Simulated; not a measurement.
# AgO2Fe, r2SCAN: a self-consistent calculation at fixed positions

Program: an electronic-structure code (development build), plane waves with its own PAW datasets. The cell matches entry 4331398 of the Crystallography Open Database, at 1.044 times its volume per atom.

## Input

Lengths are in Å, energies in eV and positions fractional. Keys for the starting density, mixing and convergence are left out.

```yaml
crystal:
  lattice:
    - [3.083226, 0.0, 0.0]
    - [-1.541613, 2.670154, 0.0]
    - [-1.541613, 0.890048, 6.286642]
  atoms:
    - { symbol: Ag, position: [0.0, 0.0, 0.0] }
    - { symbol: O, position: [0.1112, 0.8888, 0.3336] }
    - { symbol: O, position: [0.8888, 0.1112, 0.6664] }
    - { symbol: Fe, position: [0.5, 0.5, 0.5] }
kpoints:
  mp_grid: { grid: [7, 7, 3], shift: [0.0, 0.0, 0.5] }
magnetization:
  spin_polarized: false
scf:
  occupations: { method: gaussian, width: 0.0432 }
  lower_state_search: "off"
hamiltonian:
  pseudopotentials: { kind: paw }
  xc: r2scan
basis:
  ecutwfc: 500
```

## Result

- Free energy: -13224.4455 eV per cell, -3306.1114 eV per atom (its zero depends on the PAW datasets)
- Energy extrapolated to zero smearing: -13224.4411 eV per cell
- Valence electrons: 47
- k-points at the start of the run: 44
- Spin: not polarised

Electrons near each atom are the smooth valence density's integral over a sphere (radii in Å: Ag 1.40, O 0.95, Fe 1.40). The spheres may overlap, only waves up to 11 Å⁻¹ are summed, and the values aren't ionic charges.

| Atom | Electrons |
|---|---|
| Ag 1 | 18.08 |
| O 2 | 5.63 |
| O 3 | 5.63 |
| Fe 4 | 15.78 |

Long-wave Fourier components of the smooth valence density, as its integral over the cell times exp(-iG·r), in electrons:

| h k l | d, Å | Re | Im |
|---|---|---|---|
| 0 0 1 | 6.287 | -3.12 | 0.00 |
| 0 0 2 | 3.143 | 20.1 | 0.00 |
| 0 1 0 | 2.644 | 7.10 | 0.00 |
| 1 0 0 | 2.644 | 7.10 | 0.00 |
| 1 -1 -1 | 2.644 | 7.10 | 0.00 |
| 0 1 1 | 2.569 | 22.8 | 0.00 |
| 1 0 -1 | 2.569 | 22.8 | 0.00 |
| 1 -1 0 | 2.569 | 22.8 | 0.00 |
| 0 1 -1 | 2.323 | 12.9 | 0.00 |
| 1 0 1 | 2.323 | 12.9 | 0.00 |
| 1 -1 -2 | 2.323 | 12.9 | 0.00 |
| 0 1 2 | 2.179 | -5.92 | 0.00 |
| 1 0 -2 | 2.179 | -5.92 | 0.00 |
| 1 -1 1 | 2.179 | -5.92 | 0.00 |

This state isn't known to be the ground state.
